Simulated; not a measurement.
# Na4C2O6, a composed functional: a self-consistent calculation at fixed positions

Program: an electronic-structure code (development build), plane waves with its own PAW datasets. The cell is a known structure type with other elements put in, at an estimated volume, with no exact symmetry. It was generated, and needn't be a real material.

## Input

Lengths are in Å, energies in eV and positions fractional. Keys for the starting density, mixing and convergence are left out.

```yaml
crystal:
  lattice:
    - [4.76578723, 2.75494025, 0.00339003]
    - [4.60242525, -2.47737778, 0.15708721]
    - [1.1926783, 0.21068235, -5.7853467]
  atoms:
    - { symbol: Na, position: [0.981528, 0.002419, 0.007815] }
    - { symbol: Na, position: [0.986874, 0.959746, 0.525259] }
    - { symbol: Na, position: [0.666549, 0.683827, 0.25542] }
    - { symbol: Na, position: [0.317107, 0.331229, 0.749895] }
    - { symbol: C, position: [0.696833, 0.655701, 0.757599] }
    - { symbol: C, position: [0.356659, 0.327826, 0.254015] }
    - { symbol: O, position: [0.357836, 0.839273, 0.720333] }
    - { symbol: O, position: [0.211851, 0.595403, 0.282141] }
    - { symbol: O, position: [0.624957, 0.166849, 0.28124] }
    - { symbol: O, position: [0.796476, 0.407401, 0.724326] }
    - { symbol: O, position: [0.777434, 0.777307, 0.834708] }
    - { symbol: O, position: [0.206234, 0.204129, 0.180088] }
kpoints:
  mp_grid: { grid: [4, 4, 3], shift: [0.0, 0.0, 0.5] }
magnetization:
  spin_polarized: false
scf:
  occupations: { method: fermi_dirac }
  lower_state_search: "off"
hamiltonian:
  pseudopotentials: { kind: paw }
  xc:
    exchange: { pbe: { weight: 1.0, kappa: 0.552, mu: 0.21 } }
    correlation: lda
basis:
  ecutwfc: 420
```

## Result

- Free energy: -9931.5650 eV per cell, -827.6304 eV per atom (its zero depends on the PAW datasets)
- Energy extrapolated to zero smearing: -9931.5650 eV per cell
- Valence electrons: 80
- k-points at the start of the run: 26
- Spin: not polarised

Electrons near each atom are the smooth valence density's integral over a sphere (radii in Å: Na 1.40, C 1.06, O 0.95). The spheres may overlap, only waves up to 11 Å⁻¹ are summed, and the values aren't ionic charges.

| Atom | Electrons |
|---|---|
| Na 1 | 8.52 |
| Na 2 | 8.47 |
| Na 3 | 8.23 |
| Na 4 | 8.23 |
| C 5 | 6.67 |
| C 6 | 5.82 |
| O 7 | 5.66 |
| O 8 | 6.10 |
| O 9 | 5.98 |
| O 10 | 6.21 |
| O 11 | 6.25 |
| O 12 | 5.77 |

Long-wave Fourier components of the smooth valence density, as its integral over the cell times exp(-iG·r), in electrons:

| h k l | d, Å | Re | Im |
|---|---|---|---|
| 0 0 1 | 5.797 | 0.96 | 0.68 |
| 1 0 0 | 4.635 | 3.56 | 1.00 |
| 1 1 0 | 4.600 | -0.06 | 2.26 |
| 0 1 0 | 4.448 | 4.60 | 2.11 |
| 1 1 1 | 3.974 | 2.66 | -2.07 |
| 1 0 1 | 3.909 | -0.34 | 3.18 |
| 0 1 1 | 3.593 | -1.21 | -2.09 |
| 0 1 -1 | 3.468 | 4.94 | -1.05 |
| 1 0 -1 | 3.387 | 3.94 | -1.31 |
| 1 1 -1 | 3.320 | -11.4 | -1.99 |
| 0 0 2 | 2.898 | -25.8 | -1.05 |
| 2 1 0 | 2.701 | 23.3 | 1.62 |
| 1 1 2 | 2.683 | 13.0 | -0.14 |
| 2 1 1 | 2.651 | -2.66 | -0.29 |

This state isn't known to be the ground state.
